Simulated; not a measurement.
# O8Rb4Li2V2, PBE +U: a self-consistent calculation at fixed positions

Program: an electronic-structure code (development build), plane waves with its own PAW datasets. The cell is strained, with displaced atoms. It was generated, and needn't be a real material.

## Input

Lengths are in Å, energies in eV and positions fractional. Keys for the starting density, mixing and convergence are left out.

```yaml
crystal:
  lattice:
    - [6.006189, -0.035921, -0.032202]
    - [3.038841, -5.996851, -0.001927]
    - [0.043452, 0.019219, -8.022324]
  atoms:
    - { symbol: O, position: [0.122247, 0.284366, 0.722057] }
    - { symbol: O, position: [0.879767, 0.71399, 0.219014] }
    - { symbol: O, position: [0.585033, 0.292376, 0.716825] }
    - { symbol: O, position: [0.407989, 0.717114, 0.219715] }
    - { symbol: Rb, position: [0.400779, 0.209865, 0.052648] }
    - { symbol: Rb, position: [0.605161, 0.78979, 0.549221] }
    - { symbol: O, position: [0.36256, 0.274482, 0.410328] }
    - { symbol: O, position: [0.637175, 0.732136, 0.906295] }
    - { symbol: Li, position: [0.804385, 0.398753, 0.830561] }
    - { symbol: Li, position: [0.192719, 0.606925, 0.328349] }
    - { symbol: O, position: [0.172037, 0.666571, 0.577319] }
    - { symbol: O, position: [0.834028, 0.325198, 0.078038] }
    - { symbol: Rb, position: [0.941308, 0.121564, 0.405429] }
    - { symbol: Rb, position: [0.063207, 0.876526, 0.901793] }
    - { symbol: V, position: [0.308565, 0.379653, 0.609254], spin: 2.0 }
    - { symbol: V, position: [0.691758, 0.61572, 0.110981], spin: 2.0 }
kpoints:
  mp_grid: { grid: [4, 3, 3], shift: [0.0, 0.5, 0.0] }
magnetization:
  spin_polarized: true
scf:
  occupations: { method: cold, width: 0.0723 }
  lower_state_search: "off"
hamiltonian:
  pseudopotentials: { kind: paw }
  xc: pbe
  hubbard:
    projectors: all-electron-ortho-atomic
    sites: [{ species: V, l: d, u_eff: 5.13 }]
basis:
  ecutwfc: 420
```

## Result

- Free energy: -23847.8551 eV per cell, -1490.4909 eV per atom (its zero depends on the PAW datasets)
- Energy extrapolated to zero smearing: -23847.8551 eV per cell
- Valence electrons: 116
- k-points at the start of the run: 19
- Spin: collinear, with every site's spin moment under 0.01 μB

Electrons near each atom are the smooth valence density's integral over a sphere (radii in Å: O 0.95, Rb 1.40, Li 1.40, V 1.40). The spheres may overlap, only waves up to 11 Å⁻¹ are summed, and the values aren't ionic charges.

| Atom | Electrons |
|---|---|
| O 1 | 5.68 |
| O 2 | 5.66 |
| O 3 | 5.69 |
| O 4 | 5.68 |
| Rb 5 | 7.46 |
| Rb 6 | 7.46 |
| O 7 | 5.70 |
| O 8 | 5.65 |
| Li 9 | 3.52 |
| Li 10 | 3.55 |
| O 11 | 5.70 |
| O 12 | 5.68 |
| Rb 13 | 7.46 |
| Rb 14 | 7.46 |
| V 15 | 14.53 |
| V 16 | 14.14 |

Long-wave Fourier components of the smooth valence density, as its integral over the cell times exp(-iG·r), in electrons:

| h k l | d, Å | Re | Im |
|---|---|---|---|
| 0 0 1 | 8.022 | -0.29 | 0.00 |
| 0 1 0 | 5.979 | -18.8 | -0.15 |
| 1 1 0 | 5.393 | -7.36 | 0.11 |
| 1 0 0 | 5.341 | -7.63 | -0.34 |
| 0 1 -1 | 4.805 | -12.9 | 9.85 |
| 0 1 1 | 4.782 | 13.4 | 9.65 |
| 1 1 1 | 4.491 | -9.71 | -21.1 |
| 1 0 1 | 4.470 | 10.5 | 21.4 |
| 1 1 -1 | 4.460 | 9.91 | -20.7 |
| 1 0 -1 | 4.422 | -10.0 | 21.6 |
| 0 0 2 | 4.011 | 4.77 | -18.4 |
| 1 2 0 | 3.339 | 19.9 | -0.40 |
| 0 1 -2 | 3.338 | 5.22 | -19.8 |
| 0 1 2 | 3.323 | 3.89 | 18.7 |

This state isn't known to be the ground state.
